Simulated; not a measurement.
# Se2PrRb, PBE with spin-orbit coupling: a self-consistent calculation at fixed positions

Program: an electronic-structure code (development build), plane waves with its own PAW datasets. The cell is strained, with displaced atoms. It was generated, and needn't be a real material.

## Input

Lengths are in Å, energies in eV and positions fractional. Keys for the starting density, mixing and convergence are left out.

```yaml
crystal:
  lattice:
    - [4.357999, 0.007891, -0.009084]
    - [-2.172166, 3.792458, 0.001492]
    - [-2.193179, 1.255143, 7.914071]
  atoms:
    - { symbol: Se, position: [0.232046, 0.75896, 0.68741] }
    - { symbol: Se, position: [0.757773, 0.224098, 0.296645] }
    - { symbol: Pr, position: [0.500169, 0.52649, 0.502894], spin: 2, spin_axis: [-0.26399, 0.15108, 0.95262] }
    - { symbol: Rb, position: [0.039178, 0.053996, 0.965249] }
kpoints:
  mp_grid: { grid: [5, 5, 3], shift: [0.0, 0.5, 0.0] }
magnetization:
  noncollinear: true
  spin_orbit: true
scf:
  occupations: { method: fermi_dirac, width: 0.0143 }
hamiltonian:
  pseudopotentials: { kind: paw_fr }
  xc: pbe
basis:
  ecutwfc: 420
```

## Result

- Free energy: -21154.1136 eV per cell, -5288.5284 eV per atom (its zero depends on the PAW datasets)
- Energy extrapolated to zero smearing: -21154.1124 eV per cell
- Valence electrons: 54
- k-points at the start of the run: 75
- Spin: spinor wavefunctions
- Total spin moment of the cell: about (0.1, 0.7, 1.7) μB

Electrons near each atom are the smooth valence density's integral over a sphere (radii in Å: Se 1.40, Pr 1.40, Rb 1.40). The spheres may overlap, only waves up to 11 Å⁻¹ are summed, and the values aren't ionic charges. The spin moments are the program's own, under a smooth weight round each atom that overlaps its neighbours', so an atom can show some of a neighbour's spin and they needn't add up to the total.

| Atom | Electrons | Spin moment (x, y, z), μB |
|---|---|---|
| Se 1 | 15.16 | 0.00, -0.01, -0.02 |
| Se 2 | 15.05 | 0.00, -0.01, -0.03 |
| Pr 3 | 10.39 | 0.07, 0.68, 1.56 |
| Rb 4 | 7.47 | 0.00, 0.00, 0.00 |

Long-wave Fourier components of the smooth valence density, as its integral over the cell times exp(-iG·r), in electrons:

| h k l | d, Å | Re | Im |
|---|---|---|---|
| 0 0 1 | 7.910 | -13.8 | 1.33 |
| 0 0 2 | 3.955 | -7.00 | 0.07 |
| 0 1 0 | 3.750 | 0.57 | -0.39 |
| 1 0 0 | 3.736 | -0.09 | -1.23 |
| 1 -1 -1 | 3.729 | 1.94 | -2.25 |
| 0 1 1 | 3.614 | -11.7 | -4.38 |
| 1 0 -1 | 3.611 | -12.0 | -1.76 |
| 1 -1 0 | 3.593 | -11.9 | 2.16 |
| 0 1 -1 | 3.200 | 30.4 | -3.21 |
| 1 -1 -2 | 3.188 | 30.1 | -2.72 |
| 1 0 1 | 3.185 | 31.3 | 1.45 |
| 1 0 -2 | 2.966 | 9.96 | -3.62 |
| 0 1 2 | 2.962 | 10.4 | 3.33 |
| 1 -1 1 | 2.950 | 9.42 | 0.71 |

This state isn't known to be the ground state. An open f shell has many self-consistent states, and a run often ends in a higher one.
